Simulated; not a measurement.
# Se4Ag2In2, r2SCAN with spin-orbit coupling: a self-consistent calculation at fixed positions

Program: an electronic-structure code (development build), plane waves with its own PAW datasets. The cell is a known structure type with other elements put in, then strained and with its atoms displaced. It was generated, and needn't be a real material.

## Input

Lengths are in Å, energies in eV and positions fractional. Keys for the starting density, mixing and convergence are left out.

```yaml
crystal:
  lattice:
    - [0.025829, 6.020612, -0.033027]
    - [6.146705, 0.025829, -0.003868]
    - [3.089981, 3.054936, -5.954574]
  atoms:
    - { symbol: Se, position: [0.35661, 0.396173, 0.751893] }
    - { symbol: Se, position: [0.630935, 0.187702, 0.194219] }
    - { symbol: Se, position: [0.888857, 0.904305, 0.749783] }
    - { symbol: Se, position: [0.090536, 0.644383, 0.215771] }
    - { symbol: Ag, position: [0.971358, 0.984417, 0.099034] }
    - { symbol: Ag, position: [0.748002, 0.235754, 0.517757] }
    - { symbol: In, position: [0.517142, 0.515837, 0.032416] }
    - { symbol: In, position: [0.30914, 0.797761, 0.444279] }
kpoints:
  mp_grid: { grid: [4, 4, 3], shift: [0.0, 0.5, 0.5] }
magnetization:
  noncollinear: true
  spin_orbit: true
scf:
  occupations: { method: fermi_dirac, width: 0.0782 }
hamiltonian:
  pseudopotentials: { kind: paw_fr }
  xc: r2scan
basis:
  ecutwfc: 500
```

## Result

- Free energy: -48297.0274 eV per cell, -6037.1284 eV per atom (its zero depends on the PAW datasets)
- Energy extrapolated to zero smearing: -48297.0270 eV per cell
- Valence electrons: 128
- k-points at the start of the run: 24
- Spin: spinor wavefunctions, with every site's spin moment under 0.01 μB

Electrons near each atom are the smooth valence density's integral over a sphere (radii in Å: Se 1.40, Ag 1.40, In 1.40). The spheres may overlap, only waves up to 11 Å⁻¹ are summed, and the values aren't ionic charges.

| Atom | Electrons |
|---|---|
| Se 1 | 14.95 |
| Se 2 | 15.53 |
| Se 3 | 15.03 |
| Se 4 | 15.35 |
| Ag 5 | 18.37 |
| Ag 6 | 18.06 |
| In 7 | 11.68 |
| In 8 | 11.31 |

Long-wave Fourier components of the smooth valence density, as the integral over the cell of the density times exp(-iG·r), in electrons:

| h k l | d, Å | Re | Im |
|---|---|---|---|
| 0 0 1 | 5.936 | 5.43 | -12.5 |
| 0 1 1 | 5.461 | 4.18 | 2.53 |
| 0 1 0 | 5.456 | 7.64 | -6.21 |
| 1 0 1 | 5.393 | 6.81 | -8.60 |
| 1 0 0 | 5.346 | 6.09 | 11.5 |
| 1 1 1 | 4.319 | -1.42 | 0.96 |
| 1 -1 0 | 4.283 | 1.09 | -1.38 |
| 1 1 2 | 3.507 | 42.6 | -63.1 |
| 1 -1 1 | 3.485 | 23.8 | 33.4 |
| 1 1 0 | 3.478 | 49.2 | 44.4 |
| 1 -1 -1 | 3.462 | 46.0 | -39.3 |
| 0 1 2 | 3.329 | -6.74 | -14.0 |
| 0 1 -1 | 3.325 | -4.91 | 9.99 |
| 1 0 2 | 3.323 | 3.53 | -0.53 |

This state isn't known to be the ground state.
